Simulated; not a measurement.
# SbF6N2, HSE06: a self-consistent calculation at fixed positions

Program: an electronic-structure code (development build), plane waves with its own PAW datasets. The cell is a known structure type with other elements put in, at an estimated volume. It was generated, and needn't be a real material.

## Input

Lengths are in Å, energies in eV and positions fractional. Keys for the starting density, mixing and convergence are left out.

```yaml
crystal:
  lattice:
    - [6.002491, 0.0, 0.0]
    - [-3.001245, 5.198313, 0.0]
    - [0.0, 0.0, 4.970813]
  atoms:
    - { symbol: Sb, position: [0.0, 0.0, 0.0] }
    - { symbol: F, position: [0.136, 0.864, 0.2] }
    - { symbol: F, position: [0.136, 0.272, 0.2] }
    - { symbol: F, position: [0.728, 0.864, 0.2] }
    - { symbol: F, position: [0.864, 0.136, 0.8] }
    - { symbol: F, position: [0.272, 0.136, 0.8] }
    - { symbol: F, position: [0.864, 0.728, 0.8] }
    - { symbol: "N", position: [0.33333, 0.66667, 0.25] }
    - { symbol: "N", position: [0.66667, 0.33333, 0.75] }
kpoints:
  mp_grid: { grid: [2, 2, 3], shift: [0, 0, 0] }
magnetization:
  spin_polarized: false
scf:
  occupations: { method: fermi_dirac }
hamiltonian:
  pseudopotentials: { kind: paw }
  xc: hse06
basis:
  ecutwfc: 420
```

## Result

The hybrid ran on the mesh above. Its free energy and density were then corrected to a 4×4×4 mesh, by adding the change that a PBE run showed between the two meshes.

- Free energy: -12083.5748 eV per cell, -1342.6194 eV per atom (its zero depends on the PAW datasets)
- Valence electrons: 67
- k-points at the start of the run: 4
- Spin: not polarised

Electrons near each atom are the smooth valence density's integral over a sphere (radii in Å: Sb 1.40, F 0.96, N 1.02). The spheres may overlap, only waves up to 11 Å⁻¹ are summed, and the values aren't ionic charges.

| Atom | Electrons |
|---|---|
| Sb 1 | 17.00 |
| F 2 | 6.89 |
| F 3 | 6.89 |
| F 4 | 6.89 |
| F 5 | 6.89 |
| F 6 | 6.89 |
| F 7 | 6.89 |
| N 8 | 3.95 |
| N 9 | 3.95 |

Long-wave Fourier components of the smooth valence density, as its integral over the cell times exp(-iG·r), in electrons:

| h k l | d, Å | Re | Im |
|---|---|---|---|
| 1 0 0 | 5.198 | 22.8 | 0.00 |
| 1 -1 0 | 5.198 | 22.8 | 0.00 |
| 0 1 0 | 5.198 | 22.8 | 0.00 |
| 0 0 1 | 4.971 | 23.4 | 0.00 |
| 1 0 1 | 3.593 | 2.35 | 0.00 |
| 1 0 -1 | 3.593 | 25.8 | 0.00 |
| 0 1 1 | 3.593 | 25.8 | 0.00 |
| 0 1 -1 | 3.593 | 2.35 | 0.00 |
| 1 -1 1 | 3.593 | 25.8 | 0.00 |
| 1 -1 -1 | 3.593 | 2.35 | 0.00 |
| 2 -1 0 | 3.001 | 7.73 | 0.00 |
| 1 1 0 | 3.001 | 7.73 | 0.00 |
| 1 -2 0 | 3.001 | 7.73 | 0.00 |
| 2 0 0 | 2.599 | -7.56 | 0.00 |

This state isn't known to be the ground state.
